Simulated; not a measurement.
# KP2Mn2Se4Br4H2, r2SCAN: a self-consistent calculation at fixed positions

Program: an electronic-structure code (development build), plane waves with its own PAW datasets. The cell is a stack of two films. It was generated, and needn't be a real material.

## Input

Lengths are in Å, energies in eV and positions fractional. Keys for the starting density, mixing and convergence are left out.

```yaml
crystal:
  lattice:
    - [6.295666, -0.022626, 0.066928]
    - [3.150683, -6.714888, 0.004413]
    - [0.102256, 0.039971, 9.246926]
  atoms:
    - { symbol: K, position: [0.886498, 0.163547, 0.061477] }
    - { symbol: P, position: [0.247344, 0.427844, 0.077662] }
    - { symbol: P, position: [0.526147, 0.867402, 0.076642] }
    - { symbol: Mn, position: [0.883308, 0.656342, 0.203745] }
    - { symbol: Mn, position: [0.365022, 0.664833, 0.203546] }
    - { symbol: Se, position: [0.518639, 0.996427, 0.444821] }
    - { symbol: Se, position: [0.227024, 0.955308, 0.869553] }
    - { symbol: Br, position: [0.77885, 0.203315, 0.644941] }
    - { symbol: Br, position: [0.955347, 0.726768, 0.653889] }
    - { symbol: Se, position: [0.237203, 0.249813, 0.539075] }
    - { symbol: Se, position: [0.486923, 0.702079, 0.736364] }
    - { symbol: H, position: [0.539285, 0.003964, 0.729259] }
    - { symbol: H, position: [0.185867, 0.933342, 0.564204] }
    - { symbol: Br, position: [0.36956, 0.612922, 0.395527] }
    - { symbol: Br, position: [0.342057, 0.330515, 0.919377] }
kpoints:
  mp_grid: { grid: [3, 3, 2], shift: [0.0, 0.5, 0.0] }
magnetization:
  spin_polarized: false
scf:
  occupations: { method: gaussian, width: 0.0644 }
  lower_state_search: "off"
hamiltonian:
  pseudopotentials: { kind: paw }
  xc: r2scan
basis:
  ecutwfc: 500
```

## Result

- Free energy: -43964.1530 eV per cell, -2930.9435 eV per atom (its zero depends on the PAW datasets)
- Energy extrapolated to zero smearing: -43964.1352 eV per cell
- Valence electrons: 143
- k-points at the start of the run: 10
- Spin: not polarised

Electrons near each atom are the smooth valence density's integral over a sphere (radii in Å: K 1.40, P 1.39, Mn 1.40, Se 1.40, Br 1.40, H 0.66). The spheres may overlap, only waves up to 11 Å⁻¹ are summed, and the values aren't ionic charges.

| Atom | Electrons |
|---|---|
| K 1 | 7.86 |
| P 2 | 5.74 |
| P 3 | 4.27 |
| Mn 4 | 13.98 |
| Mn 5 | 15.21 |
| Se 6 | 15.03 |
| Se 7 | 15.06 |
| Br 8 | 5.96 |
| Br 9 | 5.96 |
| Se 10 | 15.00 |
| Se 11 | 14.86 |
| H 12 | 0.43 |
| H 13 | 0.42 |
| Br 14 | 6.93 |
| Br 15 | 6.88 |

Long-wave Fourier components of the smooth valence density, as its integral over the cell times exp(-iG·r), in electrons:

| h k l | d, Å | Re | Im |
|---|---|---|---|
| 0 0 1 | 9.245 | -4.37 | 1.04 |
| 0 1 0 | 6.703 | 8.10 | 21.0 |
| 1 1 0 | 5.707 | -8.63 | -15.5 |
| 1 0 0 | 5.689 | -22.8 | -29.1 |
| 0 1 -1 | 5.450 | -16.2 | -6.57 |
| 0 1 1 | 5.404 | 5.35 | 26.1 |
| 1 0 1 | 4.896 | 21.8 | -3.55 |
| 1 1 1 | 4.891 | 39.8 | -0.28 |
| 1 1 -1 | 4.822 | 6.71 | -14.8 |
| 1 0 -1 | 4.795 | 4.42 | 3.65 |
| 0 0 2 | 4.622 | -4.23 | -12.4 |
| 0 1 -2 | 3.821 | 21.3 | -63.7 |
| 0 1 2 | 3.790 | 23.9 | -23.4 |
| 1 2 0 | 3.651 | 5.95 | -1.87 |

This state isn't known to be the ground state.
